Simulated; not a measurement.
# RhLu, HSE06: a self-consistent calculation at fixed positions

Program: an electronic-structure code (development build), plane waves with its own PAW datasets. The cell matches entry 1523660 of the Crystallography Open Database, at 1.022 times its volume per atom.

## Input

Lengths are in Å, energies in eV and positions fractional. Keys for the starting density, mixing and convergence are left out.

```yaml
crystal:
  lattice:
    - [3.35876199, 0.0, 0.0]
    - [0.0, 3.35876199, 0.0]
    - [0.0, 0.0, 3.35876199]
  atoms:
    - { symbol: Rh, position: [0.5, 0.5, 0.5], spin: 1.0 }
    - { symbol: Lu, position: [0.0, 0.0, 0.0] }
kpoints:
  mp_grid: { grid: [3, 3, 3], shift: [0, 0, 0] }
magnetization:
  spin_polarized: true
scf:
  occupations: { method: fermi_dirac, width: 0.054 }
hamiltonian:
  pseudopotentials: { kind: paw }
  xc: hse06
basis:
  ecutwfc: 420
```

## Result

The hybrid ran on the mesh above. Its free energy and density were then corrected to a 5×5×5 mesh, by adding the change that a PBE run showed between the two meshes.

- Free energy: -21139.0477 eV per cell, -10569.5239 eV per atom (its zero depends on the PAW datasets)
- Valence electrons: 42
- k-points at the start of the run: 4
- Spin: collinear, with every site's spin moment under 0.01 μB

Electrons near each atom are the smooth valence density's integral over a sphere (radii in Å: Rh 1.40, Lu 1.40). The spheres may overlap, only waves up to 11 Å⁻¹ are summed, and the values aren't ionic charges.

| Atom | Electrons |
|---|---|
| Rh 1 | 16.30 |
| Lu 2 | 22.97 |

Long-wave Fourier components of the smooth valence density, as its integral over the cell times exp(-iG·r), in electrons:

| h k l | d, Å | Re | Im |
|---|---|---|---|
| 0 0 1 | 3.359 | 6.52 | 0.00 |
| 0 1 0 | 3.359 | 6.52 | 0.00 |
| 1 0 0 | 3.359 | 6.52 | 0.00 |
| 0 1 1 | 2.375 | 23.1 | 0.00 |
| 0 1 -1 | 2.375 | 23.1 | 0.00 |
| 1 0 1 | 2.375 | 23.1 | 0.00 |
| 1 0 -1 | 2.375 | 23.1 | 0.00 |
| 1 1 0 | 2.375 | 23.1 | 0.00 |
| 1 -1 0 | 2.375 | 23.1 | 0.00 |
| 1 1 1 | 1.939 | 5.92 | 0.00 |
| 1 1 -1 | 1.939 | 5.92 | 0.00 |
| 1 -1 1 | 1.939 | 5.92 | 0.00 |
| 1 -1 -1 | 1.939 | 5.92 | 0.00 |
| 0 0 2 | 1.679 | 15.0 | 0.00 |

This state isn't known to be the ground state.
